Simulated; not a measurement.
# Ag8F24Rb8, PBE: a self-consistent calculation at fixed positions

Program: an electronic-structure code (development build), plane waves with its own PAW datasets. The cell is a slab in vacuum. It was generated, and needn't be a real material.

## Input

Lengths are in Å, energies in eV and positions fractional. Keys for the starting density, mixing and convergence are left out.

```yaml
crystal:
  lattice:
    - [6.127322, 0.0, 0.0]
    - [-0.590161, -6.271739, 0.0]
    - [0.0, 0.0, 32.95796017]
  atoms:
    - { symbol: Ag, position: [0.564022, 0.378901, 0.26205595] }
    - { symbol: Ag, position: [0.085901, 0.926695, 0.39436214] }
    - { symbol: Ag, position: [0.625947, 0.389793, 0.52767146] }
    - { symbol: Ag, position: [0.061368, 0.894318, 0.6725341] }
    - { symbol: Ag, position: [0.092565, 0.872353, 0.26398953] }
    - { symbol: Ag, position: [0.547409, 0.371631, 0.40027667] }
    - { symbol: Ag, position: [0.087673, 0.901069, 0.53337503] }
    - { symbol: Ag, position: [0.560741, 0.405416, 0.67283258] }
    - { symbol: F, position: [0.869733, 0.583885, 0.26311859] }
    - { symbol: F, position: [0.338354, 0.137365, 0.39633336] }
    - { symbol: F, position: [0.871948, 0.612614, 0.53323323] }
    - { symbol: F, position: [0.349063, 0.156928, 0.66858029] }
    - { symbol: F, position: [0.379751, 0.104319, 0.26414183] }
    - { symbol: F, position: [0.915905, 0.664674, 0.40221901] }
    - { symbol: F, position: [0.404356, 0.165678, 0.53299164] }
    - { symbol: F, position: [0.82916, 0.606535, 0.66802883] }
    - { symbol: Rb, position: [0.603101, 0.856158, 0.33097243] }
    - { symbol: Rb, position: [0.127708, 0.4087, 0.46764209] }
    - { symbol: Rb, position: [0.604714, 0.901711, 0.60460673] }
    - { symbol: Rb, position: [0.085258, 0.375121, 0.72852037] }
    - { symbol: Rb, position: [0.082893, 0.382687, 0.33519847] }
    - { symbol: Rb, position: [0.623236, 0.898422, 0.46406729] }
    - { symbol: Rb, position: [0.096649, 0.381199, 0.59458521] }
    - { symbol: Rb, position: [0.633923, 0.903823, 0.73056336] }
    - { symbol: F, position: [0.613854, 0.32522, 0.337694] }
    - { symbol: F, position: [0.060556, 0.932851, 0.46031917] }
    - { symbol: F, position: [0.613332, 0.382196, 0.59752278] }
    - { symbol: F, position: [0.136794, 0.893823, 0.73350794] }
    - { symbol: F, position: [0.902835, 0.178909, 0.25790431] }
    - { symbol: F, position: [0.361168, 0.654282, 0.39791244] }
    - { symbol: F, position: [0.899255, 0.162362, 0.54281885] }
    - { symbol: F, position: [0.337117, 0.626596, 0.66522956] }
    - { symbol: F, position: [0.142343, 0.900771, 0.33740165] }
    - { symbol: F, position: [0.624103, 0.374417, 0.47319511] }
    - { symbol: F, position: [0.058084, 0.88701, 0.61191214] }
    - { symbol: F, position: [0.618386, 0.4279, 0.74209569] }
    - { symbol: F, position: [0.332239, 0.615974, 0.26294002] }
    - { symbol: F, position: [0.84069, 0.219961, 0.4036983] }
    - { symbol: F, position: [0.354707, 0.691549, 0.53030354] }
    - { symbol: F, position: [0.815948, 0.134762, 0.66967093] }
kpoints:
  mp_grid: { grid: [3, 3, 1], shift: [0.0, 0.5, 0.0] }
magnetization:
  spin_polarized: false
scf:
  occupations: { method: fermi_dirac, width: 0.0562 }
  lower_state_search: "off"
hamiltonian:
  pseudopotentials: { kind: paw }
  xc: pbe
efield:
  axis: 3
  dipole_correction: true
basis:
  ecutwfc: 420
```

## Result

- Free energy: -106264.7060 eV per cell, -2656.6177 eV per atom (its zero depends on the PAW datasets)
- Energy extrapolated to zero smearing: -106264.6617 eV per cell
- Valence electrons: 392
- k-points at the start of the run: 5
- Spin: not polarised

Electrons near each atom are the smooth valence density's integral over a sphere (radii in Å: Ag 1.40, F 0.96, Rb 1.40). The spheres may overlap, only waves up to 11 Å⁻¹ are summed, and the values aren't ionic charges.

| Atom | Electrons |
|---|---|
| Ag 1 | 17.90 |
| Ag 2 | 18.52 |
| Ag 3 | 18.70 |
| Ag 4 | 18.08 |
| Ag 5 | 17.76 |
| Ag 6 | 18.25 |
| Ag 7 | 17.91 |
| Ag 8 | 18.21 |
| F 9 | 6.63 |
| F 10 | 6.80 |
| F 11 | 6.71 |
| F 12 | 6.70 |
| F 13 | 6.67 |
| F 14 | 6.71 |
| F 15 | 6.72 |
| F 16 | 6.69 |
| Rb 17 | 7.45 |
| Rb 18 | 7.46 |
| Rb 19 | 7.46 |
| Rb 20 | 7.45 |
| Rb 21 | 7.46 |
| Rb 22 | 7.46 |
| Rb 23 | 7.49 |
| Rb 24 | 7.46 |
| F 25 | 6.66 |
| F 26 | 6.65 |
| F 27 | 6.61 |
| F 28 | 6.66 |
| F 29 | 6.57 |
| F 30 | 6.66 |
| F 31 | 6.69 |
| F 32 | 6.66 |
| F 33 | 6.70 |
| F 34 | 6.77 |
| F 35 | 6.67 |
| F 36 | 6.64 |
| F 37 | 6.62 |
| F 38 | 6.67 |
| F 39 | 6.64 |
| F 40 | 6.66 |

Long-wave Fourier components of the smooth valence density, as the integral over the cell of the density times exp(-iG·r), in electrons:

| h k l | d, Å | Re | Im |
|---|---|---|---|
| 0 0 1 | 32.958 | -230 | -17.2 |
| 0 0 2 | 16.479 | -29.2 | -4.21 |
| 0 0 3 | 10.986 | 74.0 | 14.5 |
| 0 0 4 | 8.239 | 30.6 | 20.3 |
| 0 0 5 | 6.592 | -43.7 | -27.3 |
| 0 1 0 | 6.272 | -0.36 | -13.0 |
| 0 1 1 | 6.161 | -6.33 | 8.61 |
| 0 1 -1 | 6.161 | 3.02 | 10.5 |
| 1 0 0 | 6.100 | 5.04 | -0.74 |
| 1 0 1 | 5.998 | -15.9 | -1.04 |
| 1 0 -1 | 5.998 | 7.17 | -2.92 |
| 0 1 2 | 5.862 | 5.65 | -0.84 |
| 0 1 -2 | 5.862 | -2.35 | -7.81 |
| 1 0 2 | 5.721 | 12.3 | 4.23 |

This state isn't known to be the ground state.
